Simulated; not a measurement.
# LuSi2Au2, a composed functional: a self-consistent calculation at fixed positions

Program: an electronic-structure code (development build), plane waves with its own PAW datasets. The cell is a known structure type with other elements put in, then strained and with its atoms displaced. It was generated, and needn't be a real material.

## Input

Lengths are in Å, energies in eV and positions fractional. Keys for the starting density, mixing and convergence are left out.

```yaml
crystal:
  lattice:
    - [0.00672, 4.282995, -0.083878]
    - [4.172561, 0.00672, 0.029849]
    - [2.054609, 2.243298, -4.980277]
  atoms:
    - { symbol: Lu, position: [0.891323, 0.998353, 0.064234] }
    - { symbol: Si, position: [0.46437, 0.421673, 0.229159] }
    - { symbol: Si, position: [0.575547, 0.580798, 0.774651] }
    - { symbol: Au, position: [0.69384, 0.144023, 0.478915] }
    - { symbol: Au, position: [0.27725, 0.725948, 0.488205] }
kpoints:
  mp_grid: { grid: [5, 5, 4], shift: [0.0, 0.5, 0.0] }
magnetization:
  spin_polarized: false
scf:
  occupations: { method: cold, width: 0.0283 }
  lower_state_search: "off"
hamiltonian:
  pseudopotentials: { kind: paw }
  xc: { exchange: slater, correlation: lyp }
basis:
  ecutwfc: 420
```

## Result

- Free energy: -41104.0345 eV per cell, -8220.8069 eV per atom (its zero depends on the PAW datasets)
- Energy extrapolated to zero smearing: -41104.0343 eV per cell
- Valence electrons: 71
- k-points at the start of the run: 51
- Spin: not polarised

Electrons near each atom are the smooth valence density's integral over a sphere (radii in Å: Lu 1.40, Si 1.40, Au 1.40). The spheres may overlap, only waves up to 11 Å⁻¹ are summed, and the values aren't ionic charges.

| Atom | Electrons |
|---|---|
| Lu 1 | 23.14 |
| Si 2 | 4.48 |
| Si 3 | 3.71 |
| Au 4 | 18.51 |
| Au 5 | 18.36 |

Long-wave Fourier components of the smooth valence density, as its integral over the cell times exp(-iG·r), in electrons:

| h k l | d, Å | Re | Im |
|---|---|---|---|
| 0 0 1 | 4.950 | -10.9 | -11.7 |
| 1 0 1 | 3.987 | 25.2 | 7.35 |
| 1 0 0 | 3.874 | 4.36 | 12.2 |
| 0 1 0 | 3.865 | 22.7 | 3.05 |
| 0 1 1 | 3.825 | 8.84 | -11.3 |
| 1 1 1 | 2.993 | 1.80 | -6.72 |
| 1 -1 0 | 2.982 | -6.64 | 17.7 |
| 1 0 2 | 2.665 | 10.7 | -4.15 |
| 0 1 -1 | 2.607 | 10.4 | 4.95 |
| 1 -1 1 | 2.598 | 34.8 | -0.15 |
| 1 1 2 | 2.581 | 27.6 | 9.24 |
| 0 1 2 | 2.570 | 16.6 | -7.54 |
| 1 0 -1 | 2.565 | 11.9 | 13.6 |
| 1 1 0 | 2.542 | 27.6 | 17.9 |

This state isn't known to be the ground state.
